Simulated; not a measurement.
# TaAl3, revPBE: a self-consistent calculation at fixed positions

Program: an electronic-structure code (development build), plane waves with its own PAW datasets. The cell matches entry 4312726 of the Crystallography Open Database, at 0.982 times its volume per atom.

## Input

Lengths are in Å, energies in eV and positions fractional. Keys for the starting density, mixing and convergence are left out.

```yaml
crystal:
  lattice:
    - [0.0, 3.817959, 0.0]
    - [3.817959, 0.0, 0.0]
    - [1.908979, 1.908979, -4.244264]
  atoms:
    - { symbol: Ta, position: [0.5, 0.5, 0.0] }
    - { symbol: Al, position: [0.0, 0.0, 0.0] }
    - { symbol: Al, position: [0.75, 0.25, 0.5] }
    - { symbol: Al, position: [0.25, 0.75, 0.5] }
kpoints:
  mp_grid: { grid: [5, 5, 4], shift: [0.0, 0.0, 0.0] }
magnetization:
  spin_polarized: false
scf:
  occupations: { method: fermi_dirac }
  lower_state_search: "off"
hamiltonian:
  pseudopotentials: { kind: paw }
  xc: revpbe
basis:
  ecutwfc: 420
```

## Result

- Free energy: -11561.2376 eV per cell, -2890.3094 eV per atom (its zero depends on the PAW datasets)
- Energy extrapolated to zero smearing: -11561.2238 eV per cell
- Valence electrons: 22
- k-points at the start of the run: 33
- Spin: not polarised

Electrons near each atom are the smooth valence density's integral over a sphere (radii in Å: Ta 1.40, Al 1.40). The spheres may overlap, only waves up to 11 Å⁻¹ are summed, and the values aren't ionic charges.

| Atom | Electrons |
|---|---|
| Ta 1 | 11.37 |
| Al 2 | 2.44 |
| Al 3 | 2.39 |
| Al 4 | 2.39 |

Long-wave Fourier components of the smooth valence density, as its integral over the cell times exp(-iG·r), in electrons:

| h k l | d, Å | Re | Im |
|---|---|---|---|
| 0 0 1 | 4.244 | 7.69 | 0.00 |
| 0 1 0 | 3.482 | -6.89 | 0.00 |
| 0 1 1 | 3.482 | -6.89 | 0.00 |
| 1 0 0 | 3.482 | -6.89 | 0.00 |
| 1 0 1 | 3.482 | -6.89 | 0.00 |
| 1 1 1 | 2.700 | 5.44 | 0.00 |
| 1 -1 0 | 2.700 | 5.44 | 0.00 |
| 1 1 0 | 2.278 | 4.34 | 0.00 |
| 1 1 2 | 2.278 | 4.34 | 0.00 |
| 1 -1 1 | 2.278 | 4.34 | 0.00 |
| 1 -1 -1 | 2.278 | 4.34 | 0.00 |
| 0 1 -1 | 2.273 | -4.24 | 0.00 |
| 1 0 -1 | 2.273 | -4.24 | 0.00 |
| 0 1 2 | 2.273 | -4.25 | 0.00 |

This state isn't known to be the ground state.
